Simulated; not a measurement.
# O3Ga2K2, a composed functional: a self-consistent calculation at fixed positions

Program: an electronic-structure code (development build), plane waves with its own PAW datasets. The cell is a known structure type with other elements put in, at an estimated volume. It was generated, and needn't be a real material.

## Input

Lengths are in Å, energies in eV and positions fractional. Keys for the starting density, mixing and convergence are left out.

```yaml
crystal:
  lattice:
    - [2.850838, 1.645933, 4.537464]
    - [-2.850838, 1.645933, 4.537464]
    - [0.0, -3.291865, 4.537464]
  atoms:
    - { symbol: O, position: [0.0, 0.0, 0.5] }
    - { symbol: O, position: [0.5, 0.0, 0.0] }
    - { symbol: O, position: [0.0, 0.5, 0.0] }
    - { symbol: Ga, position: [0.24013, 0.24013, 0.24013] }
    - { symbol: Ga, position: [0.75987, 0.75987, 0.75987] }
    - { symbol: K, position: [0.0, 0.0, 0.0] }
    - { symbol: K, position: [0.5, 0.5, 0.5] }
kpoints:
  mp_grid: { grid: [2, 2, 2], shift: [0, 0, 0] }
magnetization:
  spin_polarized: false
scf:
  occupations: { method: fermi_dirac }
hamiltonian:
  pseudopotentials: { kind: paw }
  xc:
    exchange: pbe
    correlation: pbe
    exx: { coeff: 0.319, omega: 0.27 }
basis:
  ecutwfc: 420
```

## Result

The hybrid ran on the mesh above. Its free energy and density were then corrected to a 4×4×4 mesh, by adding the change that a PBE run showed between the two meshes.

- Free energy: -12347.0628 eV per cell, -1763.8661 eV per atom (its zero depends on the PAW datasets)
- Valence electrons: 62
- k-points at the start of the run: 4
- Spin: not polarised

Electrons near each atom are the smooth valence density's integral over a sphere (radii in Å: O 0.95, Ga 1.40, K 1.40). The spheres may overlap, only waves up to 11 Å⁻¹ are summed, and the values aren't ionic charges.

| Atom | Electrons |
|---|---|
| O 1 | 5.69 |
| O 2 | 5.69 |
| O 3 | 5.69 |
| Ga 4 | 12.39 |
| Ga 5 | 12.39 |
| K 6 | 7.88 |
| K 7 | 7.83 |

Long-wave Fourier components of the smooth valence density, as its integral over the cell times exp(-iG·r), in electrons:

| h k l | d, Å | Re | Im |
|---|---|---|---|
| 0 0 1 | 4.642 | 6.88 | 0.00 |
| 0 1 0 | 4.642 | 6.88 | 0.00 |
| 1 0 0 | 4.642 | 6.88 | 0.00 |
| 1 1 1 | 4.537 | -20.5 | 0.00 |
| 0 1 1 | 3.997 | -13.0 | 0.00 |
| 1 0 1 | 3.997 | -13.0 | 0.00 |
| 1 1 0 | 3.997 | -13.0 | 0.00 |
| 0 1 -1 | 2.851 | 22.8 | 0.00 |
| 1 0 -1 | 2.851 | 22.8 | 0.00 |
| 1 -1 0 | 2.851 | 22.8 | 0.00 |
| 1 1 2 | 2.802 | 21.9 | 0.00 |
| 1 2 1 | 2.802 | 21.9 | 0.00 |
| 2 1 1 | 2.802 | 21.9 | 0.00 |
| 1 1 -1 | 2.429 | -10.5 | 0.00 |

This state isn't known to be the ground state.
